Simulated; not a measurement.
# Zr2Al3C5, r2SCAN: a self-consistent calculation at fixed positions

Program: an electronic-structure code (development build), plane waves with its own PAW datasets. The cell is a crystal's, with a point defect. It was generated, and needn't be a real material.

## Input

Lengths are in Å, energies in eV and positions fractional. Keys for the starting density, mixing and convergence are left out.

```yaml
crystal:
  lattice:
    - [3.348051, 0.002463, -0.000527]
    - [-1.671892, 3.026572, -0.022364]
    - [-1.675481, 0.900671, 13.386157]
  atoms:
    - { symbol: Zr, position: [0.601958, 0.329823, 0.877249] }
    - { symbol: Al, position: [0.16792, 0.833798, 0.527353] }
    - { symbol: C, position: [0.981533, 0.995937, 0.00899] }
    - { symbol: C, position: [0.283186, 0.726745, 0.794098] }
    - { symbol: Al, position: [0.077631, 0.932266, 0.212596] }
    - { symbol: Zr, position: [0.889744, 0.085077, 0.688644] }
    - { symbol: C, position: [0.481713, 0.504905, 0.580758] }
    - { symbol: C, position: [0.329869, 0.52719, 0.201886] }
    - { symbol: Al, position: [0.494937, 0.561973, 0.345818] }
    - { symbol: C, position: [0.042273, 0.862731, 0.385009] }
kpoints:
  mp_grid: { grid: [6, 6, 2], shift: [0.5, 0.5, 0.5] }
magnetization:
  spin_polarized: false
scf:
  occupations: { method: fermi_dirac }
hamiltonian:
  pseudopotentials: { kind: paw }
  xc: r2scan
total_charge: 2
basis:
  ecutwfc: 500
```

## Result

- Free energy: -11282.3080 eV per cell, -1128.2308 eV per atom (its zero depends on the PAW datasets)
- Energy extrapolated to zero smearing: -11282.2127 eV per cell
- Valence electrons: 51
- k-points at the start of the run: 36
- Spin: not polarised

Electrons near each atom are the smooth valence density's integral over a sphere (radii in Å: Zr 1.40, Al 1.40, C 1.06). The spheres may overlap, only waves up to 11 Å⁻¹ are summed, and the values aren't ionic charges.

| Atom | Electrons |
|---|---|
| Zr 1 | 9.94 |
| Al 2 | 2.72 |
| C 3 | 2.99 |
| C 4 | 3.82 |
| Al 5 | 2.74 |
| Zr 6 | 9.95 |
| C 7 | 3.78 |
| C 8 | 3.77 |
| Al 9 | 3.10 |
| C 10 | 3.92 |

Long-wave Fourier components of the smooth valence density, as its integral over the cell times exp(-iG·r), in electrons:

| h k l | d, Å | Re | Im |
|---|---|---|---|
| 0 0 1 | 13.392 | 0.05 | 13.2 |
| 0 0 2 | 6.696 | -7.80 | 3.28 |
| 0 0 3 | 4.464 | 0.95 | 3.91 |
| 0 0 4 | 3.348 | -5.29 | 4.25 |
| 0 1 0 | 3.022 | 1.05 | -2.44 |
| 0 1 1 | 2.987 | 4.28 | -1.45 |
| 1 0 0 | 2.922 | 0.41 | 1.41 |
| 1 -1 -1 | 2.919 | -0.97 | -1.50 |
| 0 1 -1 | 2.911 | -7.09 | -5.76 |
| 1 0 -1 | 2.904 | 2.88 | 2.36 |
| 1 -1 0 | 2.901 | 5.51 | 0.67 |
| 0 1 2 | 2.819 | -0.19 | -1.91 |
| 1 0 1 | 2.808 | -8.28 | -0.34 |
| 1 -1 -2 | 2.806 | -9.08 | -1.82 |

This state isn't known to be the ground state.
